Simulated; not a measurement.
# In4Ru2, r2SCAN: a self-consistent calculation at fixed positions

Program: an electronic-structure code (development build), plane waves with its own PAW datasets. The cell is a known structure type with other elements put in, then strained and with its atoms displaced. It was generated, and needn't be a real material.

## Input

Lengths are in Å, energies in eV and positions fractional. Keys for the starting density, mixing and convergence are left out.

```yaml
crystal:
  lattice:
    - [-3.18906, 3.207902, 2.846306]
    - [3.175966, -3.195279, 2.817445]
    - [3.174985, 3.181204, -2.83214]
  atoms:
    - { symbol: In, position: [0.658404, 0.165077, 0.826136] }
    - { symbol: In, position: [0.169316, 0.32909, 0.503592] }
    - { symbol: In, position: [0.329834, 0.821117, 0.165135] }
    - { symbol: In, position: [0.858215, 0.689077, 0.517259] }
    - { symbol: Ru, position: [0.266614, 0.257145, 0.997855] }
    - { symbol: Ru, position: [0.743283, 0.748407, 0.993871] }
kpoints:
  mp_grid: { grid: [4, 4, 4], shift: [0.5, 0.5, 0.0] }
magnetization:
  spin_polarized: false
scf:
  occupations: { method: fermi_dirac }
  lower_state_search: "off"
hamiltonian:
  pseudopotentials: { kind: paw }
  xc: r2scan
basis:
  ecutwfc: 500
```

## Result

- Free energy: -34228.7436 eV per cell, -5704.7906 eV per atom (its zero depends on the PAW datasets)
- Energy extrapolated to zero smearing: -34228.6596 eV per cell
- Valence electrons: 84
- k-points at the start of the run: 32
- Spin: not polarised

Electrons near each atom are the smooth valence density's integral over a sphere (radii in Å: In 1.40, Ru 1.40). The spheres may overlap, only waves up to 11 Å⁻¹ are summed, and the values aren't ionic charges.

| Atom | Electrons |
|---|---|
| In 1 | 11.59 |
| In 2 | 11.60 |
| In 3 | 11.59 |
| In 4 | 11.60 |
| Ru 5 | 15.28 |
| Ru 6 | 15.26 |

Long-wave Fourier components of the smooth valence density, as its integral over the cell times exp(-iG·r), in electrons:

| h k l | d, Å | Re | Im |
|---|---|---|---|
| 1 -1 0 | 4.514 | 15.8 | -0.52 |
| 0 0 1 | 4.494 | 15.3 | 2.22 |
| 1 0 0 | 4.247 | -0.95 | -1.24 |
| 1 0 -1 | 4.237 | -1.89 | 0.39 |
| 0 1 -1 | 4.229 | -1.90 | -0.08 |
| 0 1 0 | 4.217 | 0.21 | 0.87 |
| 1 -1 1 | 3.195 | 5.89 | 0.85 |
| 1 -1 -1 | 3.175 | 3.33 | -0.87 |
| 1 1 -1 | 2.832 | 10.3 | 1.02 |
| 2 -1 0 | 2.558 | 18.1 | -1.20 |
| 2 -1 -1 | 2.551 | -20.6 | 0.76 |
| 1 0 1 | 2.547 | -21.8 | 0.33 |
| 1 -2 1 | 2.546 | 20.9 | -0.64 |
| 0 1 -2 | 2.543 | -19.3 | -0.32 |

This state isn't known to be the ground state.
